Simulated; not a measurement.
# Ge2Pr, PBE: a self-consistent calculation at fixed positions

Program: an electronic-structure code (development build), plane waves with its own PAW datasets. The cell is a known structure type with other elements put in, then strained and with its atoms displaced. It was generated, and needn't be a real material.

## Input

Lengths are in Å, energies in eV and positions fractional. Keys for the starting density, mixing and convergence are left out.

```yaml
crystal:
  lattice:
    - [2.121532, 3.590797, 0.034325]
    - [-2.097517, 3.576931, -0.01199]
    - [0.051229, 0.014264, 4.662128]
  atoms:
    - { symbol: Ge, position: [0.299531, 0.342817, 0.499397] }
    - { symbol: Ge, position: [0.612133, 0.736421, 0.493147] }
    - { symbol: Pr, position: [0.07983, 0.976051, 0.970846] }
kpoints:
  mp_grid: { grid: [5, 5, 4], shift: [0.5, 0.0, 0.5] }
magnetization:
  spin_polarized: false
scf:
  occupations: { method: fermi_dirac }
  lower_state_search: "off"
hamiltonian:
  pseudopotentials: { kind: paw }
  xc: pbe
basis:
  ecutwfc: 420
```

## Result

- Free energy: -15524.9120 eV per cell, -5174.9707 eV per atom (its zero depends on the PAW datasets)
- Energy extrapolated to zero smearing: -15524.6964 eV per cell
- Valence electrons: 41
- k-points at the start of the run: 50
- Spin: not polarised

Electrons near each atom are the smooth valence density's integral over a sphere (radii in Å: Ge 1.40, Pr 1.40). The spheres may overlap, only waves up to 11 Å⁻¹ are summed, and the values aren't ionic charges.

| Atom | Electrons |
|---|---|
| Ge 1 | 13.23 |
| Ge 2 | 13.25 |
| Pr 3 | 10.42 |

Long-wave Fourier components of the smooth valence density, as the integral over the cell of the density times exp(-iG·r), in electrons:

| h k l | d, Å | Re | Im |
|---|---|---|---|
| 0 0 1 | 4.661 | -14.8 | 1.07 |
| 1 0 0 | 3.646 | -5.26 | -6.74 |
| 0 1 0 | 3.625 | 0.17 | 2.82 |
| 1 1 0 | 3.584 | -6.34 | -2.80 |
| 1 0 1 | 2.903 | 15.4 | 1.55 |
| 0 1 -1 | 2.884 | 10.9 | -1.75 |
| 1 1 1 | 2.849 | 16.1 | -0.28 |
| 1 0 -1 | 2.841 | 13.7 | -0.72 |
| 0 1 1 | 2.840 | 11.1 | 0.25 |
| 1 1 -1 | 2.833 | 15.9 | -2.54 |
| 0 0 2 | 2.331 | 19.5 | 2.02 |
| 1 -1 0 | 2.109 | 15.0 | 5.65 |
| 2 1 0 | 2.085 | 16.2 | 2.45 |
| 1 2 0 | 2.073 | 16.6 | -3.67 |

This state isn't known to be the ground state. Spin polarisation was switched off, and a magnetic state may lie much lower.
